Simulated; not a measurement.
# Os4Na2, a composed functional: a self-consistent calculation at fixed positions

Program: an electronic-structure code (development build), plane waves with its own PAW datasets. The cell is a known structure type with other elements put in, at an estimated volume. It was generated, and needn't be a real material.

## Input

Lengths are in Å, energies in eV and positions fractional. Keys for the starting density, mixing and convergence are left out.

```yaml
crystal:
  lattice:
    - [0.0, 4.04947307, 0.0]
    - [4.04947307, 0.0, 0.0]
    - [2.02473653, 2.02473653, -6.30962335]
  atoms:
    - { symbol: Os, position: [0.414, 0.414, 0.172] }
    - { symbol: Os, position: [0.164, 0.664, 0.672] }
    - { symbol: Os, position: [0.336, 0.836, 0.328] }
    - { symbol: Os, position: [0.586, 0.586, 0.828] }
    - { symbol: Na, position: [0.0, 0.0, 0.0] }
    - { symbol: Na, position: [0.75, 0.25, 0.5] }
kpoints:
  mp_grid: { grid: [5, 5, 3], shift: [0.5, 0.5, 0.5] }
magnetization:
  spin_polarized: false
scf:
  occupations: { method: cold, width: 0.0183 }
  lower_state_search: "off"
hamiltonian:
  pseudopotentials: { kind: paw }
  xc: { exchange: rpbe, correlation: pbe }
basis:
  ecutwfc: 420
```

## Result

- Free energy: -48559.3025 eV per cell, -8093.2171 eV per atom (its zero depends on the PAW datasets)
- Energy extrapolated to zero smearing: -48559.3024 eV per cell
- Valence electrons: 82
- k-points at the start of the run: 24
- Spin: not polarised

Electrons near each atom are the smooth valence density's integral over a sphere (radii in Å: Os 1.40, Na 1.40). The spheres may overlap, only waves up to 11 Å⁻¹ are summed, and the values aren't ionic charges.

| Atom | Electrons |
|---|---|
| Os 1 | 15.73 |
| Os 2 | 15.73 |
| Os 3 | 15.73 |
| Os 4 | 15.73 |
| Na 5 | 8.59 |
| Na 6 | 8.59 |

Long-wave Fourier components of the smooth valence density, as its integral over the cell times exp(-iG·r), in electrons:

| h k l | d, Å | Re | Im |
|---|---|---|---|
| 0 1 0 | 3.856 | -11.8 | 11.8 |
| 0 1 1 | 3.856 | -11.8 | -11.8 |
| 1 0 0 | 3.856 | -11.8 | -11.8 |
| 1 0 1 | 3.856 | -11.8 | 11.8 |
| 0 0 2 | 3.155 | -7.67 | 0.00 |
| 0 1 2 | 2.917 | 7.34 | -7.34 |
| 0 1 -1 | 2.917 | 7.35 | 7.35 |
| 1 0 2 | 2.917 | 7.34 | 7.34 |
| 1 0 -1 | 2.917 | 7.35 | -7.35 |
| 1 1 0 | 2.607 | 27.1 | 0.00 |
| 1 1 2 | 2.607 | 27.1 | 0.00 |
| 1 -1 1 | 2.607 | 27.1 | 0.00 |
| 1 -1 -1 | 2.607 | 27.1 | 0.00 |
| 0 1 3 | 2.142 | 16.1 | 16.1 |

This state isn't known to be the ground state.
